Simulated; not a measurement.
# Ca2Sb2Cu2, a composed functional: a self-consistent calculation at fixed positions

Program: an electronic-structure code (development build), plane waves with its own PAW datasets. The cell is disordered. It was generated, and needn't be a real material.

## Input

Lengths are in Å, energies in eV and positions fractional. Keys for the starting density, mixing and convergence are left out.

```yaml
crystal:
  lattice:
    - [5.86508, 0.507639, -0.257192]
    - [-0.366876, 4.103962, 0.195091]
    - [0.086749, -0.165456, 5.930511]
  atoms:
    - { symbol: Ca, position: [0.239298, 0.275038, 0.778265] }
    - { symbol: Ca, position: [0.854225, 0.943905, 0.468096] }
    - { symbol: Sb, position: [0.473192, 0.860089, 0.137748] }
    - { symbol: Sb, position: [0.221137, 0.34957, 0.288144] }
    - { symbol: Cu, position: [0.018779, 0.789157, 0.027929] }
    - { symbol: Cu, position: [0.679079, 0.532127, 0.814094] }
kpoints:
  mp_grid: { grid: [3, 5, 3], shift: [0.5, 0.5, 0.5] }
magnetization:
  spin_polarized: false
scf:
  occupations: { method: fermi_dirac }
  lower_state_search: "off"
hamiltonian:
  pseudopotentials: { kind: paw }
  xc: { exchange: r2scan, correlation: pbe }
basis:
  ecutwfc: 500
```

## Result

- Free energy: -29901.0024 eV per cell, -4983.5004 eV per atom (its zero depends on the PAW datasets)
- Energy extrapolated to zero smearing: -29900.9557 eV per cell
- Valence electrons: 88
- k-points at the start of the run: 23
- Spin: not polarised

Electrons near each atom are the smooth valence density's integral over a sphere (radii in Å: Ca 1.40, Sb 1.40, Cu 1.40). The spheres may overlap, only waves up to 11 Å⁻¹ are summed, and the values aren't ionic charges.

| Atom | Electrons |
|---|---|
| Ca 1 | 8.56 |
| Ca 2 | 8.46 |
| Sb 3 | 13.27 |
| Sb 4 | 13.38 |
| Cu 5 | 18.54 |
| Cu 6 | 18.37 |

Long-wave Fourier components of the smooth valence density, as the integral over the cell of the density times exp(-iG·r), in electrons:

| h k l | d, Å | Re | Im |
|---|---|---|---|
| 0 0 1 | 5.929 | 23.0 | -2.46 |
| 1 0 0 | 5.890 | 5.19 | -2.54 |
| 1 0 -1 | 4.246 | 19.7 | 1.92 |
| 0 1 0 | 4.124 | -6.09 | 14.2 |
| 1 0 1 | 4.115 | -16.2 | -4.73 |
| 0 1 1 | 3.415 | 1.68 | 3.70 |
| 1 -1 0 | 3.385 | 21.8 | -9.35 |
| 1 1 0 | 3.372 | -8.89 | 1.59 |
| 0 1 -1 | 3.357 | -6.63 | 35.2 |
| 1 -1 -1 | 2.982 | -22.6 | -30.5 |
| 0 0 2 | 2.965 | -5.74 | 5.12 |
| 2 0 0 | 2.945 | -1.76 | -10.3 |
| 1 1 -1 | 2.935 | -10.6 | -10.7 |
| 1 1 1 | 2.927 | 16.6 | 4.66 |

This state isn't known to be the ground state.
